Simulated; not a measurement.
# Sr2Co2Cl6, PBE: a self-consistent calculation at fixed positions

Program: an electronic-structure code (development build), plane waves with its own PAW datasets. The cell is a known structure type with other elements put in, then strained and with its atoms displaced. It was generated, and needn't be a real material.

## Input

Lengths are in Å, energies in eV and positions fractional. Keys for the starting density, mixing and convergence are left out.

```yaml
crystal:
  lattice:
    - [6.922044, 0.004625, -0.004269]
    - [-3.457016, 6.030179, -0.014379]
    - [-0.003575, -0.015969, 5.793852]
  atoms:
    - { symbol: Sr, position: [0.339854, 0.698489, 0.728929] }
    - { symbol: Sr, position: [0.670119, 0.352656, 0.185254] }
    - { symbol: Co, position: [0.01485, 0.017288, 0.955497] }
    - { symbol: Co, position: [0.990156, 0.015623, 0.466154] }
    - { symbol: Cl, position: [0.144352, 0.878333, 0.25288] }
    - { symbol: Cl, position: [0.303929, 0.16202, 0.740073] }
    - { symbol: Cl, position: [0.12379, 0.27416, 0.224386] }
    - { symbol: Cl, position: [0.914406, 0.200123, 0.771062] }
    - { symbol: Cl, position: [0.701005, 0.861565, 0.255925] }
    - { symbol: Cl, position: [0.849161, 0.672052, 0.769254] }
kpoints:
  mp_grid: { grid: [3, 3, 3], shift: [0.0, 0.5, 0.0] }
magnetization:
  spin_polarized: false
scf:
  occupations: { method: fermi_dirac, width: 0.0128 }
  lower_state_search: "off"
hamiltonian:
  pseudopotentials: { kind: paw }
  xc: pbe
basis:
  ecutwfc: 420
```

## Result

- Free energy: -23826.0998 eV per cell, -2382.6100 eV per atom (its zero depends on the PAW datasets)
- Energy extrapolated to zero smearing: -23826.0943 eV per cell
- Valence electrons: 96
- k-points at the start of the run: 14
- Spin: not polarised

Electrons near each atom are the smooth valence density's integral over a sphere (radii in Å: Sr 1.40, Co 1.39, Cl 1.28). The spheres may overlap, only waves up to 11 Å⁻¹ are summed, and the values aren't ionic charges.

| Atom | Electrons |
|---|---|
| Sr 1 | 7.87 |
| Sr 2 | 7.88 |
| Co 3 | 17.37 |
| Co 4 | 17.24 |
| Cl 5 | 6.37 |
| Cl 6 | 6.36 |
| Cl 7 | 6.45 |
| Cl 8 | 6.46 |
| Cl 9 | 6.34 |
| Cl 10 | 6.25 |

Long-wave Fourier components of the smooth valence density, as its integral over the cell times exp(-iG·r), in electrons:

| h k l | d, Å | Re | Im |
|---|---|---|---|
| 0 1 0 | 6.032 | 33.4 | -4.77 |
| 1 0 0 | 6.008 | 36.0 | -1.16 |
| 1 -1 0 | 6.001 | 34.1 | 1.43 |
| 0 0 1 | 5.794 | 3.48 | 1.53 |
| 0 1 -1 | 4.190 | 1.12 | -1.84 |
| 1 0 -1 | 4.178 | -5.58 | 0.33 |
| 1 -1 1 | 4.171 | -2.94 | -5.39 |
| 0 1 1 | 4.167 | -5.26 | -5.52 |
| 1 -1 -1 | 4.165 | 2.39 | -2.63 |
| 1 0 1 | 4.162 | 6.71 | 1.96 |
| 1 1 0 | 3.479 | 28.7 | -9.85 |
| 1 -2 0 | 3.475 | 29.5 | 8.97 |
| 2 -1 0 | 3.461 | 30.8 | 3.46 |
| 0 2 0 | 3.016 | 9.50 | -3.65 |

This state isn't known to be the ground state.
